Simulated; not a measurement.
# Ge4Rh4Tm4, PBE: a self-consistent calculation at fixed positions

Program: an electronic-structure code (development build), plane waves with its own PAW datasets. The cell is a known structure type with other elements put in, then strained and with its atoms displaced. It was generated, and needn't be a real material.

## Input

Lengths are in Å, energies in eV and positions fractional. Keys for the starting density, mixing and convergence are left out.

```yaml
crystal:
  lattice:
    - [6.951807, -0.024422, 0.017481]
    - [-0.015163, 4.304485, -0.015596]
    - [0.018916, -0.027183, 7.458598]
  atoms:
    - { symbol: Ge, position: [0.833746, 0.285582, 0.552817] }
    - { symbol: Ge, position: [0.671783, 0.768492, 0.040765] }
    - { symbol: Ge, position: [0.290312, 0.21568, 0.947441] }
    - { symbol: Ge, position: [0.173781, 0.738308, 0.428873] }
    - { symbol: Rh, position: [0.155287, 0.254595, 0.593002] }
    - { symbol: Rh, position: [0.256128, 0.729891, 0.134709] }
    - { symbol: Rh, position: [0.71219, 0.257503, 0.882446] }
    - { symbol: Rh, position: [0.773367, 0.704729, 0.400791] }
    - { symbol: Tm, position: [0.018594, 0.170313, 0.144816] }
    - { symbol: Tm, position: [0.486628, 0.774903, 0.687622] }
    - { symbol: Tm, position: [0.467382, 0.223521, 0.297728] }
    - { symbol: Tm, position: [0.99197, 0.727449, 0.813646] }
kpoints:
  mp_grid: { grid: [3, 4, 3], shift: [0.0, 0.0, 0.0] }
magnetization:
  spin_polarized: false
scf:
  occupations: { method: fermi_dirac }
  lower_state_search: "off"
hamiltonian:
  pseudopotentials: { kind: paw }
  xc: pbe
basis:
  ecutwfc: 420
```

## Result

- Free energy: -94443.2306 eV per cell, -7870.2692 eV per atom (its zero depends on the PAW datasets)
- Energy extrapolated to zero smearing: -94442.4867 eV per cell
- Valence electrons: 216
- k-points at the start of the run: 19
- Spin: not polarised

Electrons near each atom are the smooth valence density's integral over a sphere (radii in Å: Ge 1.40, Rh 1.40, Tm 1.40). The spheres may overlap, only waves up to 11 Å⁻¹ are summed, and the values aren't ionic charges.

| Atom | Electrons |
|---|---|
| Ge 1 | 13.55 |
| Ge 2 | 13.11 |
| Ge 3 | 13.25 |
| Ge 4 | 13.40 |
| Rh 5 | 16.51 |
| Rh 6 | 16.65 |
| Rh 7 | 16.43 |
| Rh 8 | 16.39 |
| Tm 9 | 21.25 |
| Tm 10 | 20.90 |
| Tm 11 | 20.97 |
| Tm 12 | 21.08 |

Long-wave Fourier components of the smooth valence density, as its integral over the cell times exp(-iG·r), in electrons:

| h k l | d, Å | Re | Im |
|---|---|---|---|
| 0 0 1 | 7.458 | 4.01 | -0.03 |
| 1 0 0 | 6.952 | 10.2 | -6.79 |
| 1 0 1 | 5.098 | -9.47 | 3.38 |
| 1 0 -1 | 5.073 | 14.4 | -5.36 |
| 0 1 0 | 4.304 | 6.19 | 1.94 |
| 0 1 -1 | 3.740 | 25.5 | 2.59 |
| 0 0 2 | 3.729 | -1.88 | -3.47 |
| 0 1 1 | 3.716 | -4.58 | -10.6 |
| 1 -1 0 | 3.671 | 0.60 | -2.83 |
| 1 1 0 | 3.648 | -6.39 | -10.4 |
| 2 0 0 | 3.476 | 1.10 | -8.04 |
| 1 -1 1 | 3.305 | 1.22 | -11.7 |
| 1 0 2 | 3.293 | -7.81 | 0.38 |
| 1 -1 -1 | 3.282 | 16.4 | 11.2 |

This state isn't known to be the ground state.
